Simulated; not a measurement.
# Au2Rb2Se2, PBE: a self-consistent calculation at fixed positions

Program: an electronic-structure code (development build), plane waves with its own PAW datasets. The cell is strained, with displaced atoms. It was generated, and needn't be a real material.

## Input

Lengths are in Å, energies in eV and positions fractional. Keys for the starting density, mixing and convergence are left out.

```yaml
crystal:
  lattice:
    - [3.569111, 4.173874, 0.018274]
    - [3.318118, -3.969574, -0.032413]
    - [0.01406, -0.041027, -6.747126]
  atoms:
    - { symbol: Au, position: [0.998762, 0.980331, 0.94987] }
    - { symbol: Au, position: [0.012247, 0.003433, 0.515309] }
    - { symbol: Rb, position: [0.384779, 0.646601, 0.762806] }
    - { symbol: Rb, position: [0.60262, 0.349091, 0.255009] }
    - { symbol: Se, position: [0.799279, 0.196137, 0.731665] }
    - { symbol: Se, position: [0.189791, 0.798565, 0.25496] }
kpoints:
  mp_grid: { grid: [4, 4, 3], shift: [0.5, 0.0, 0.0] }
magnetization:
  spin_polarized: false
scf:
  occupations: { method: fermi_dirac }
  lower_state_search: "off"
hamiltonian:
  pseudopotentials: { kind: paw }
  xc: pbe
basis:
  ecutwfc: 420
```

## Result

- Free energy: -43774.9398 eV per cell, -7295.8233 eV per atom (its zero depends on the PAW datasets)
- Energy extrapolated to zero smearing: -43774.9398 eV per cell
- Valence electrons: 88
- k-points at the start of the run: 24
- Spin: not polarised

Electrons near each atom are the smooth valence density's integral over a sphere (radii in Å: Au 1.40, Rb 1.40, Se 1.40). The spheres may overlap, only waves up to 11 Å⁻¹ are summed, and the values aren't ionic charges.

| Atom | Electrons |
|---|---|
| Au 1 | 18.04 |
| Au 2 | 18.13 |
| Rb 3 | 7.48 |
| Rb 4 | 7.46 |
| Se 5 | 15.60 |
| Se 6 | 15.18 |

Long-wave Fourier components of the smooth valence density, as the integral over the cell of the density times exp(-iG·r), in electrons:

| h k l | d, Å | Re | Im |
|---|---|---|---|
| 0 0 1 | 6.747 | -2.56 | 6.80 |
| 1 0 0 | 5.415 | 31.5 | -1.24 |
| 0 1 0 | 5.101 | 32.7 | 1.69 |
| 1 0 -1 | 4.233 | 15.6 | -5.64 |
| 1 0 1 | 4.214 | -18.4 | 5.17 |
| 0 1 1 | 4.091 | 13.1 | 9.65 |
| 1 -1 0 | 4.066 | 7.89 | -2.84 |
| 0 1 -1 | 4.047 | -16.1 | -2.56 |
| 1 -1 -1 | 3.502 | 24.7 | -5.64 |
| 1 -1 1 | 3.463 | -23.1 | 4.08 |
| 1 1 0 | 3.439 | 58.6 | 2.10 |
| 0 0 2 | 3.373 | -9.71 | 4.26 |
| 1 1 1 | 3.070 | 0.25 | 7.33 |
| 1 1 -1 | 3.058 | -4.14 | -2.40 |

This state isn't known to be the ground state.
